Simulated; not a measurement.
# Fe2C2O6, PBE +U: a self-consistent calculation at fixed positions

Program: an electronic-structure code (development build), plane waves with its own PAW datasets. The cell matches entry 9014367 of the Crystallography Open Database, at 1.029 times its volume per atom.

## Input

Lengths are in Å, energies in eV and positions fractional. Keys for the starting density, mixing and convergence are left out.

```yaml
crystal:
  lattice:
    - [2.19360052, 1.26647598, 4.21236711]
    - [-2.19360052, 1.26647598, 4.21236711]
    - [0.0, -2.53295197, 4.21236711]
  atoms:
    - { symbol: Fe, position: [0.0, 0.0, 0.0] }
    - { symbol: Fe, position: [0.5, 0.5, 0.5] }
    - { symbol: C, position: [0.25, 0.25, 0.25] }
    - { symbol: C, position: [0.75, 0.75, 0.75] }
    - { symbol: O, position: [0.5404, 0.9596, 0.25] }
    - { symbol: O, position: [0.25, 0.5404, 0.9596] }
    - { symbol: O, position: [0.9596, 0.25, 0.5404] }
    - { symbol: O, position: [0.4596, 0.0404, 0.75] }
    - { symbol: O, position: [0.75, 0.4596, 0.0404] }
    - { symbol: O, position: [0.0404, 0.75, 0.4596] }
kpoints:
  mp_grid: { grid: [5, 5, 5], shift: [0.0, 0.0, 0.0] }
magnetization:
  spin_polarized: true
scf:
  occupations: { method: fermi_dirac }
hamiltonian:
  pseudopotentials: { kind: paw }
  xc: pbe
  hubbard:
    projectors: all-electron-ortho-atomic
    sites: [{ species: Fe, l: d, u_eff: 1.56 }]
basis:
  ecutwfc: 420
```

## Result

- Free energy: -12859.7759 eV per cell, -1285.9776 eV per atom (its zero depends on the PAW datasets)
- Energy extrapolated to zero smearing: -12859.7756 eV per cell
- Valence electrons: 76
- k-points at the start of the run: 19
- Spin: collinear, with every site's spin moment under 0.01 μB

Electrons near each atom are the smooth valence density's integral over a sphere (radii in Å: Fe 1.40, C 1.06, O 0.95). The spheres may overlap, only waves up to 11 Å⁻¹ are summed, and the values aren't ionic charges.

| Atom | Electrons |
|---|---|
| Fe 1 | 17.38 |
| Fe 2 | 17.38 |
| C 3 | 6.15 |
| C 4 | 6.15 |
| O 5 | 6.11 |
| O 6 | 6.11 |
| O 7 | 6.11 |
| O 8 | 6.11 |
| O 9 | 6.11 |
| O 10 | 6.11 |

Long-wave Fourier components of the smooth valence density, as its integral over the cell times exp(-iG·r), in electrons:

| h k l | d, Å | Re | Im |
|---|---|---|---|
| 1 0 1 | 3.256 | 14.8 | 0.00 |
| 0 1 1 | 3.256 | 14.8 | 0.00 |
| 1 1 0 | 3.256 | 14.8 | 0.00 |
| 1 1 2 | 2.429 | 26.8 | 0.00 |
| 2 1 1 | 2.429 | 26.8 | 0.00 |
| 1 2 1 | 2.429 | 26.8 | 0.00 |
| 0 1 -1 | 2.194 | 11.7 | 0.00 |
| 1 0 -1 | 2.194 | 11.7 | 0.00 |
| 1 -1 0 | 2.194 | 11.7 | 0.00 |
| 2 2 2 | 2.106 | -4.17 | 0.00 |
| 1 0 2 | 1.946 | 14.2 | 0.00 |
| 2 0 1 | 1.946 | -14.2 | 0.00 |
| 0 1 2 | 1.946 | -14.2 | 0.00 |
| 2 1 0 | 1.946 | 14.2 | 0.00 |

This state isn't known to be the ground state.
